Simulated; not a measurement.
# As2LaNi2, a composed functional: a self-consistent calculation at fixed positions

Program: an electronic-structure code (development build), plane waves with its own PAW datasets. The cell is a known structure type with other elements put in, at an estimated volume. It was generated, and needn't be a real material.

## Input

Lengths are in Å, energies in eV and positions fractional. Keys for the starting density, mixing and convergence are left out.

```yaml
crystal:
  lattice:
    - [0.0, 4.129734, 0.0]
    - [4.129734, 0.0, 0.0]
    - [2.064867, 2.064867, -4.963513]
  atoms:
    - { symbol: As, position: [0.376, 0.376, 0.248] }
    - { symbol: As, position: [0.624, 0.624, 0.752] }
    - { symbol: La, position: [0.0, 0.0, 0.0] }
    - { symbol: Ni, position: [0.75, 0.25, 0.5] }
    - { symbol: Ni, position: [0.25, 0.75, 0.5] }
kpoints:
  mp_grid: { grid: [5, 5, 4], shift: [0.0, 0.0, 0.0] }
magnetization:
  spin_polarized: false
scf:
  occupations: { method: fermi_dirac }
  lower_state_search: "off"
hamiltonian:
  pseudopotentials: { kind: paw }
  xc: { exchange: { rpw86: 0.46, rpbe: 0.54 }, correlation: lyp }
basis:
  ecutwfc: 420
```

## Result

- Free energy: -27737.7686 eV per cell, -5547.5537 eV per atom (its zero depends on the PAW datasets)
- Energy extrapolated to zero smearing: -27737.7291 eV per cell
- Valence electrons: 77
- k-points at the start of the run: 33
- Spin: not polarised

Electrons near each atom are the smooth valence density's integral over a sphere (radii in Å: As 1.40, La 1.40, Ni 1.38). The spheres may overlap, only waves up to 11 Å⁻¹ are summed, and the values aren't ionic charges.

| Atom | Electrons |
|---|---|
| As 1 | 14.46 |
| As 2 | 14.46 |
| La 3 | 8.39 |
| Ni 4 | 17.84 |
| Ni 5 | 17.84 |

Long-wave Fourier components of the smooth valence density, as its integral over the cell times exp(-iG·r), in electrons:

| h k l | d, Å | Re | Im |
|---|---|---|---|
| 0 0 1 | 4.963 | -24.7 | 0.00 |
| 0 1 0 | 3.813 | -10.7 | 0.00 |
| 0 1 1 | 3.813 | -10.7 | 0.00 |
| 1 0 0 | 3.813 | -10.7 | 0.00 |
| 1 0 1 | 3.813 | -10.7 | 0.00 |
| 1 1 1 | 2.920 | -3.43 | 0.00 |
| 1 -1 0 | 2.920 | -3.43 | 0.00 |
| 0 1 2 | 2.582 | 15.6 | 0.00 |
| 0 1 -1 | 2.582 | 15.6 | 0.00 |
| 1 0 2 | 2.582 | 15.6 | 0.00 |
| 1 0 -1 | 2.582 | 15.6 | 0.00 |
| 1 1 0 | 2.517 | 27.9 | 0.00 |
| 1 1 2 | 2.517 | 27.9 | 0.00 |
| 1 -1 1 | 2.517 | 27.9 | 0.00 |

This state isn't known to be the ground state.
